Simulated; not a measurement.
# Rb2Ag4Br6, r2SCAN: a self-consistent calculation at fixed positions

Program: an electronic-structure code (development build), plane waves with its own PAW datasets. The cell is a known structure type with other elements put in, at an estimated volume. It was generated, and needn't be a real material.

## Input

Lengths are in Å, energies in eV and positions fractional. Keys for the starting density, mixing and convergence are left out.

```yaml
crystal:
  lattice:
    - [5.089326, 6.366169, 0.0]
    - [5.089326, -6.366169, 0.0]
    - [0.0, 0.0, -5.994246]
  atoms:
    - { symbol: Rb, position: [0.678, 0.322, 0.75] }
    - { symbol: Rb, position: [0.322, 0.678, 0.25] }
    - { symbol: Ag, position: [0.844, 0.844, 0.0] }
    - { symbol: Ag, position: [0.156, 0.156, 0.5] }
    - { symbol: Ag, position: [0.156, 0.156, 0.0] }
    - { symbol: Ag, position: [0.844, 0.844, 0.5] }
    - { symbol: Br, position: [0.1181, 0.8819, 0.75] }
    - { symbol: Br, position: [0.8819, 0.1181, 0.25] }
    - { symbol: Br, position: [0.596, 0.8332, 0.75] }
    - { symbol: Br, position: [0.404, 0.1668, 0.25] }
    - { symbol: Br, position: [0.8332, 0.596, 0.25] }
    - { symbol: Br, position: [0.1668, 0.404, 0.75] }
kpoints:
  mp_grid: { grid: [3, 3, 3], shift: [0.0, 0.0, 0.5] }
magnetization:
  spin_polarized: false
scf:
  occupations: { method: fermi_dirac }
  lower_state_search: "off"
hamiltonian:
  pseudopotentials: { kind: paw }
  xc: r2scan
basis:
  ecutwfc: 500
```

## Result

- Free energy: -53739.1354 eV per cell, -4478.2613 eV per atom (its zero depends on the PAW datasets)
- Energy extrapolated to zero smearing: -53739.1354 eV per cell
- Valence electrons: 136
- k-points at the start of the run: 8
- Spin: not polarised

Electrons near each atom are the smooth valence density's integral over a sphere (radii in Å: Rb 1.40, Ag 1.40, Br 1.40). The spheres may overlap, only waves up to 11 Å⁻¹ are summed, and the values aren't ionic charges.

| Atom | Electrons |
|---|---|
| Rb 1 | 7.42 |
| Rb 2 | 7.42 |
| Ag 3 | 18.17 |
| Ag 4 | 18.17 |
| Ag 5 | 18.17 |
| Ag 6 | 18.17 |
| Br 7 | 6.21 |
| Br 8 | 6.21 |
| Br 9 | 6.21 |
| Br 10 | 6.21 |
| Br 11 | 6.21 |
| Br 12 | 6.21 |

Long-wave Fourier components of the smooth valence density, as its integral over the cell times exp(-iG·r), in electrons:

| h k l | d, Å | Re | Im |
|---|---|---|---|
| 0 1 0 | 7.950 | 37.9 | 0.00 |
| 1 0 0 | 7.950 | 37.9 | 0.00 |
| 1 -1 0 | 6.366 | 62.5 | 0.00 |
| 1 1 0 | 5.089 | -20.3 | 0.00 |
| 0 1 1 | 4.786 | 1.42 | 0.00 |
| 0 1 -1 | 4.786 | -1.42 | 0.00 |
| 1 0 1 | 4.786 | -1.42 | 0.00 |
| 1 0 -1 | 4.786 | 1.42 | 0.00 |
| 1 -1 1 | 4.364 | -0.20 | 0.00 |
| 1 -1 -1 | 4.364 | 0.20 | 0.00 |
| 0 2 0 | 3.975 | -29.8 | 0.00 |
| 2 0 0 | 3.975 | -29.8 | 0.00 |
| 1 -2 0 | 3.917 | 40.7 | 0.00 |
| 2 -1 0 | 3.917 | 40.7 | 0.00 |

This state isn't known to be the ground state.
